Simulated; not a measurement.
# Cr4Ge2C4, r2SCAN: a self-consistent calculation at fixed positions

Program: an electronic-structure code (development build), plane waves with its own PAW datasets. The cell is a known structure type with other elements put in, then strained and with its atoms displaced. It was generated, and needn't be a real material.

## Input

Lengths are in Å, energies in eV and positions fractional. Keys for the starting density, mixing and convergence are left out.

```yaml
crystal:
  lattice:
    - [2.999053, -0.08637, 0.00238]
    - [1.640007, -4.736101, 0.094159]
    - [-0.005835, 0.140175, -7.482837]
  atoms:
    - { symbol: Cr, position: [0.137222, 0.719019, 0.93103] }
    - { symbol: Cr, position: [0.8722, 0.247065, 0.420347] }
    - { symbol: Cr, position: [0.848707, 0.279996, 0.074353] }
    - { symbol: Cr, position: [0.080009, 0.682647, 0.573285] }
    - { symbol: Ge, position: [0.38833, 0.177961, 0.736964] }
    - { symbol: Ge, position: [0.620806, 0.793815, 0.262067] }
    - { symbol: C, position: [0.79587, 0.436881, 0.724664] }
    - { symbol: C, position: [0.23841, 0.496949, 0.237981] }
    - { symbol: C, position: [0.542708, 0.008234, 0.008133] }
    - { symbol: C, position: [0.548308, 0.975937, 0.514687] }
kpoints:
  mp_grid: { grid: [6, 4, 3], shift: [0.0, 0.5, 0.5] }
magnetization:
  spin_polarized: false
scf:
  occupations: { method: cold, width: 0.0171 }
  lower_state_search: "off"
hamiltonian:
  pseudopotentials: { kind: paw }
  xc: r2scan
total_charge: -2
basis:
  ecutwfc: 500
```

## Result

- Free energy: -23100.6185 eV per cell, -2310.0618 eV per atom (its zero depends on the PAW datasets)
- Energy extrapolated to zero smearing: -23100.6183 eV per cell
- Valence electrons: 102
- k-points at the start of the run: 36
- Spin: not polarised

Electrons near each atom are the smooth valence density's integral over a sphere (radii in Å: Cr 1.40, Ge 1.40, C 1.06). The spheres may overlap, only waves up to 11 Å⁻¹ are summed, and the values aren't ionic charges.

| Atom | Electrons |
|---|---|
| Cr 1 | 13.83 |
| Cr 2 | 13.91 |
| Cr 3 | 14.16 |
| Cr 4 | 14.24 |
| Ge 5 | 14.18 |
| Ge 6 | 13.79 |
| C 7 | 4.09 |
| C 8 | 3.96 |
| C 9 | 4.09 |
| C 10 | 4.30 |

Long-wave Fourier components of the smooth valence density, as its integral over the cell times exp(-iG·r), in electrons:

| h k l | d, Å | Re | Im |
|---|---|---|---|
| 0 0 1 | 7.479 | -1.98 | -0.75 |
| 0 1 0 | 4.684 | -0.49 | -1.30 |
| 0 1 -1 | 4.040 | -2.57 | 0.32 |
| 0 1 1 | 3.903 | 2.02 | 0.50 |
| 0 0 2 | 3.739 | 4.35 | -2.27 |
| 0 1 -2 | 2.979 | 0.60 | -2.20 |
| 1 1 0 | 2.903 | -1.73 | 3.58 |
| 0 1 2 | 2.869 | -4.98 | 4.35 |
| 1 0 0 | 2.806 | 8.04 | 4.33 |
| 1 1 -1 | 2.717 | 22.1 | 2.34 |
| 1 1 1 | 2.695 | -11.1 | -4.55 |
| 1 0 1 | 2.637 | 16.9 | -1.33 |
| 1 0 -1 | 2.617 | -19.9 | -2.56 |
| 0 0 3 | 2.493 | 5.97 | 0.12 |

This state isn't known to be the ground state.
